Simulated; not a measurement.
# O5Gd, r2SCAN: a self-consistent calculation at fixed positions

Program: an electronic-structure code (development build), plane waves with its own PAW datasets. The system is an isolated atom, molecule or cluster in a periodic box.

## Input

Lengths are in Å, energies in eV and positions fractional. Keys for the starting density, mixing and convergence are left out.

```yaml
crystal:
  lattice:
    - [13.086644, 0.0, 0.0]
    - [0.0, 12.554201, 0.0]
    - [0.0, 0.0, 12.586208]
  atoms:
    - { symbol: O, position: [0.427187975, 0.609601738, 0.407407449] }
    - { symbol: Gd, position: [0.505603815, 0.48730757, 0.508891737], spin: 7 }
    - { symbol: O, position: [0.625485477, 0.577546195, 0.426578099] }
    - { symbol: O, position: [0.397761387, 0.401415704, 0.389405457] }
    - { symbol: O, position: [0.374514523, 0.390398262, 0.596402087] }
    - { symbol: O, position: [0.404806218, 0.596557347, 0.610594543] }
kpoints:
  mp_grid: { grid: [1, 1, 1], shift: [0.0, 0.0, 0.0] }
magnetization:
  spin_polarized: true
scf:
  occupations: { method: fermi_dirac, width: 0.0881 }
hamiltonian:
  pseudopotentials: { kind: paw }
  xc: r2scan
basis:
  ecutwfc: 500
```

## Result

- Free energy: -12173.6219 eV per cell, -2028.9370 eV per atom (its zero depends on the PAW datasets)
- Energy extrapolated to zero smearing: -12173.6177 eV per cell
- Valence electrons: 48
- k-points at the start of the run: 1
- Spin: collinear
- Total spin moment of the cell: about 0.0 μB

Electrons near each atom are the smooth valence density's integral over a sphere (radii in Å: O 0.95, Gd 1.40). The spheres may overlap, only waves up to 11 Å⁻¹ are summed, and the values aren't ionic charges. The spin moments are the program's own, from other spheres that don't overlap.

| Atom | Electrons | Spin moment, μB |
|---|---|---|
| O 1 | 5.22 | -1.42 |
| Gd 2 | 15.83 | 6.86 |
| O 3 | 5.31 | -1.14 |
| O 4 | 5.23 | -1.35 |
| O 5 | 5.21 | -1.42 |
| O 6 | 5.24 | -1.34 |

Long-wave Fourier components of the smooth valence density, as its integral over the cell times exp(-iG·r), in electrons:

| h k l | d, Å | Re | Im |
|---|---|---|---|
| 1 0 0 | 13.087 | -40.3 | -9.22 |
| 0 0 1 | 12.586 | -41.2 | -1.74 |
| 0 1 0 | 12.554 | -41.0 | 1.54 |
| 1 0 1 | 9.072 | 37.8 | 8.13 |
| 1 0 -1 | 9.072 | 32.2 | 5.17 |
| 1 1 0 | 9.059 | 31.6 | 5.15 |
| 1 -1 0 | 9.059 | 38.0 | 8.19 |
| 0 1 1 | 8.889 | 36.8 | 0.10 |
| 0 1 -1 | 8.889 | 34.4 | -2.67 |
| 1 1 1 | 7.353 | -30.9 | -3.61 |
| 1 1 -1 | 7.353 | -24.8 | -3.42 |
| 1 -1 1 | 7.353 | -34.8 | -8.04 |
| 1 -1 -1 | 7.353 | -31.7 | -3.80 |
| 2 0 0 | 6.543 | 22.1 | 14.4 |

This state isn't known to be the ground state.
